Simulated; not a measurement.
# RuSr2H6, PBE: a self-consistent calculation at fixed positions

Program: an electronic-structure code (development build), plane waves with its own PAW datasets. The cell is strained, with displaced atoms. It was generated, and needn't be a real material.

## Input

Lengths are in Å, energies in eV and positions fractional. Keys for the starting density, mixing and convergence are left out.

```yaml
crystal:
  lattice:
    - [0.021559, 3.695637, 3.626692]
    - [3.64203, 0.003035, 3.645216]
    - [3.632952, 3.705083, 0.012113]
  atoms:
    - { symbol: Ru, position: [0.004854, 0.989007, 0.998376] }
    - { symbol: Sr, position: [0.255425, 0.258014, 0.260475] }
    - { symbol: Sr, position: [0.744781, 0.745774, 0.757428] }
    - { symbol: H, position: [0.78848, 0.219705, 0.216654] }
    - { symbol: H, position: [0.234933, 0.762157, 0.22896] }
    - { symbol: H, position: [0.207607, 0.781158, 0.780247] }
    - { symbol: H, position: [0.779352, 0.222637, 0.767602] }
    - { symbol: H, position: [0.220522, 0.208377, 0.788152] }
    - { symbol: H, position: [0.781268, 0.78528, 0.211868] }
kpoints:
  mp_grid: { grid: [4, 4, 4], shift: [0.0, 0.0, 0.0] }
magnetization:
  spin_polarized: false
scf:
  occupations: { method: fermi_dirac }
  lower_state_search: "off"
hamiltonian:
  pseudopotentials: { kind: paw }
  xc: pbe
basis:
  ecutwfc: 420
```

## Result

- Free energy: -13066.6857 eV per cell, -1451.8540 eV per atom (its zero depends on the PAW datasets)
- Energy extrapolated to zero smearing: -13066.6857 eV per cell
- Valence electrons: 42
- k-points at the start of the run: 36
- Spin: not polarised

Electrons near each atom are the smooth valence density's integral over a sphere (radii in Å: Ru 1.40, Sr 1.40, H 0.66). The spheres may overlap, only waves up to 11 Å⁻¹ are summed, and the values aren't ionic charges.

| Atom | Electrons |
|---|---|
| Ru 1 | 16.16 |
| Sr 2 | 8.13 |
| Sr 3 | 8.12 |
| H 4 | 0.74 |
| H 5 | 0.71 |
| H 6 | 0.79 |
| H 7 | 0.72 |
| H 8 | 0.77 |
| H 9 | 0.78 |

Long-wave Fourier components of the smooth valence density, as its integral over the cell times exp(-iG·r), in electrons:

| h k l | d, Å | Re | Im |
|---|---|---|---|
| 1 1 1 | 4.231 | 14.2 | 0.55 |
| 0 1 0 | 4.226 | 12.8 | 0.89 |
| 0 0 1 | 4.211 | 13.2 | 0.14 |
| 1 0 0 | 4.197 | 12.9 | -0.39 |
| 1 0 1 | 3.699 | 1.61 | 0.51 |
| 1 1 0 | 3.630 | 1.69 | 0.59 |
| 0 1 1 | 3.627 | 1.65 | 1.81 |
| 1 1 2 | 2.594 | 14.7 | -0.49 |
| 0 1 -1 | 2.593 | 14.8 | 0.74 |
| 2 1 1 | 2.588 | 14.7 | -0.30 |
| 1 -1 0 | 2.585 | 14.7 | -0.68 |
| 1 2 1 | 2.576 | 14.5 | 0.39 |
| 1 0 -1 | 2.555 | 14.5 | 0.01 |
| 2 1 2 | 2.225 | 5.79 | 0.31 |

This state isn't known to be the ground state.
